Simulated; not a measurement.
# Ru4Si4Ti4, r2SCAN: a self-consistent calculation at fixed positions

Program: an electronic-structure code (development build), plane waves with its own PAW datasets. The cell is a known structure type with other elements put in, at an estimated volume. It was generated, and needn't be a real material.

## Input

Lengths are in Å, energies in eV and positions fractional. Keys for the starting density, mixing and convergence are left out.

```yaml
crystal:
  lattice:
    - [6.216281, 0.0, 0.0]
    - [0.0, 7.094774, 0.0]
    - [0.0, 0.0, 3.710316]
  atoms:
    - { symbol: Ru, position: [0.142, 0.5609, 0.25] }
    - { symbol: Ru, position: [0.858, 0.4391, 0.75] }
    - { symbol: Ru, position: [0.642, 0.9391, 0.25] }
    - { symbol: Ru, position: [0.358, 0.0609, 0.75] }
    - { symbol: Si, position: [0.7651, 0.6229, 0.25] }
    - { symbol: Si, position: [0.2349, 0.3771, 0.75] }
    - { symbol: Si, position: [0.2651, 0.8771, 0.25] }
    - { symbol: Si, position: [0.7349, 0.1229, 0.75] }
    - { symbol: Ti, position: [0.0212, 0.1803, 0.25] }
    - { symbol: Ti, position: [0.9788, 0.8197, 0.75] }
    - { symbol: Ti, position: [0.5212, 0.3197, 0.25] }
    - { symbol: Ti, position: [0.4788, 0.6803, 0.75] }
kpoints:
  mp_grid: { grid: [3, 3, 5], shift: [0.0, 0.0, 0.5] }
magnetization:
  spin_polarized: false
scf:
  occupations: { method: cold, width: 0.1107 }
  lower_state_search: "off"
hamiltonian:
  pseudopotentials: { kind: paw }
  xc: r2scan
basis:
  ecutwfc: 500
```

## Result

- Free energy: -36145.9765 eV per cell, -3012.1647 eV per atom (its zero depends on the PAW datasets)
- Energy extrapolated to zero smearing: -36145.9818 eV per cell
- Valence electrons: 128
- k-points at the start of the run: 12
- Spin: not polarised

Electrons near each atom are the smooth valence density's integral over a sphere (radii in Å: Ru 1.40, Si 1.40, Ti 1.40). The spheres may overlap, only waves up to 11 Å⁻¹ are summed, and the values aren't ionic charges.

| Atom | Electrons |
|---|---|
| Ru 1 | 15.73 |
| Ru 2 | 15.73 |
| Ru 3 | 15.73 |
| Ru 4 | 15.73 |
| Si 5 | 4.29 |
| Si 6 | 4.29 |
| Si 7 | 4.29 |
| Si 8 | 4.29 |
| Ti 9 | 11.02 |
| Ti 10 | 11.02 |
| Ti 11 | 11.02 |
| Ti 12 | 11.02 |

Long-wave Fourier components of the smooth valence density, as its integral over the cell times exp(-iG·r), in electrons:

| h k l | d, Å | Re | Im |
|---|---|---|---|
| 1 1 0 | 4.676 | -14.7 | 0.00 |
| 1 -1 0 | 4.676 | -14.7 | 0.00 |
| 0 2 0 | 3.547 | 11.1 | 0.00 |
| 0 1 1 | 3.288 | -8.63 | 0.00 |
| 0 1 -1 | 3.288 | 8.63 | 0.00 |
| 2 0 0 | 3.108 | 15.4 | 0.00 |
| 1 2 0 | 3.081 | -19.8 | 0.00 |
| 1 -2 0 | 3.081 | 19.8 | 0.00 |
| 1 1 1 | 2.906 | 22.7 | 0.00 |
| 1 1 -1 | 2.906 | -22.7 | 0.00 |
| 1 -1 1 | 2.906 | 22.7 | 0.00 |
| 1 -1 -1 | 2.906 | -22.7 | 0.00 |
| 2 1 0 | 2.847 | 6.32 | 0.00 |
| 2 -1 0 | 2.847 | -6.32 | 0.00 |

This state isn't known to be the ground state.
